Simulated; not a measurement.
# Cu2W2O8, PBE: a self-consistent calculation at fixed positions

Program: an electronic-structure code (development build), plane waves with its own PAW datasets. The cell is disordered. It was generated, and needn't be a real material.

## Input

Lengths are in Å, energies in eV and positions fractional. Keys for the starting density, mixing and convergence are left out.

```yaml
crystal:
  lattice:
    - [5.426537, 0.458915, 0.163276]
    - [0.66791, 4.700364, -0.327489]
    - [0.246213, 0.175078, 5.458683]
  atoms:
    - { symbol: Cu, position: [0.673955, 0.816473, 0.159263] }
    - { symbol: Cu, position: [0.906255, 0.433182, 0.445833] }
    - { symbol: W, position: [0.399258, 0.013769, 0.753866] }
    - { symbol: W, position: [0.421563, 0.380944, 0.302654] }
    - { symbol: O, position: [0.215209, 0.879937, 0.391599] }
    - { symbol: O, position: [0.762738, 0.559463, 0.822014] }
    - { symbol: O, position: [0.858372, 0.878977, 0.743509] }
    - { symbol: O, position: [0.186022, 0.516725, 0.702808] }
    - { symbol: O, position: [0.94934, 0.207773, 0.796819] }
    - { symbol: O, position: [0.457231, 0.491741, 0.87127] }
    - { symbol: O, position: [0.882432, 0.978069, 0.435632] }
    - { symbol: O, position: [0.899113, 0.151737, 0.115268] }
kpoints:
  mp_grid: { grid: [4, 4, 4], shift: [0.0, 0.0, 0.0] }
magnetization:
  spin_polarized: false
scf:
  occupations: { method: fermi_dirac }
  lower_state_search: "off"
hamiltonian:
  pseudopotentials: { kind: paw }
  xc: pbe
basis:
  ecutwfc: 420
```

## Result

- Free energy: -38526.8394 eV per cell, -3210.5700 eV per atom (its zero depends on the PAW datasets)
- Energy extrapolated to zero smearing: -38526.6908 eV per cell
- Valence electrons: 114
- k-points at the start of the run: 36
- Spin: not polarised

Electrons near each atom are the smooth valence density's integral over a sphere (radii in Å: Cu 1.40, W 1.40, O 0.95). The spheres may overlap, only waves up to 11 Å⁻¹ are summed, and the values aren't ionic charges.

| Atom | Electrons |
|---|---|
| Cu 1 | 18.47 |
| Cu 2 | 18.46 |
| W 3 | 11.73 |
| W 4 | 11.81 |
| O 5 | 5.39 |
| O 6 | 5.47 |
| O 7 | 5.41 |
| O 8 | 5.43 |
| O 9 | 5.42 |
| O 10 | 5.44 |
| O 11 | 5.41 |
| O 12 | 5.38 |

Long-wave Fourier components of the smooth valence density, as its integral over the cell times exp(-iG·r), in electrons:

| h k l | d, Å | Re | Im |
|---|---|---|---|
| 0 0 1 | 5.444 | -9.57 | -4.48 |
| 1 0 0 | 5.294 | 3.19 | 19.5 |
| 0 1 0 | 4.636 | -3.92 | 1.33 |
| 1 0 1 | 3.971 | -5.56 | 10.0 |
| 1 1 0 | 3.954 | -14.2 | -8.50 |
| 1 0 -1 | 3.641 | -29.0 | 2.56 |
| 0 1 -1 | 3.619 | 6.46 | 7.85 |
| 0 1 1 | 3.447 | 14.6 | 8.72 |
| 1 1 1 | 3.234 | 1.50 | 5.31 |
| 1 1 -1 | 3.166 | -2.66 | 1.32 |
| 1 -1 0 | 3.155 | 5.08 | 10.8 |
| 1 -1 1 | 2.836 | 25.5 | 3.40 |
| 0 0 2 | 2.722 | -15.5 | 9.88 |
| 2 0 0 | 2.647 | -0.30 | 24.3 |

This state isn't known to be the ground state.
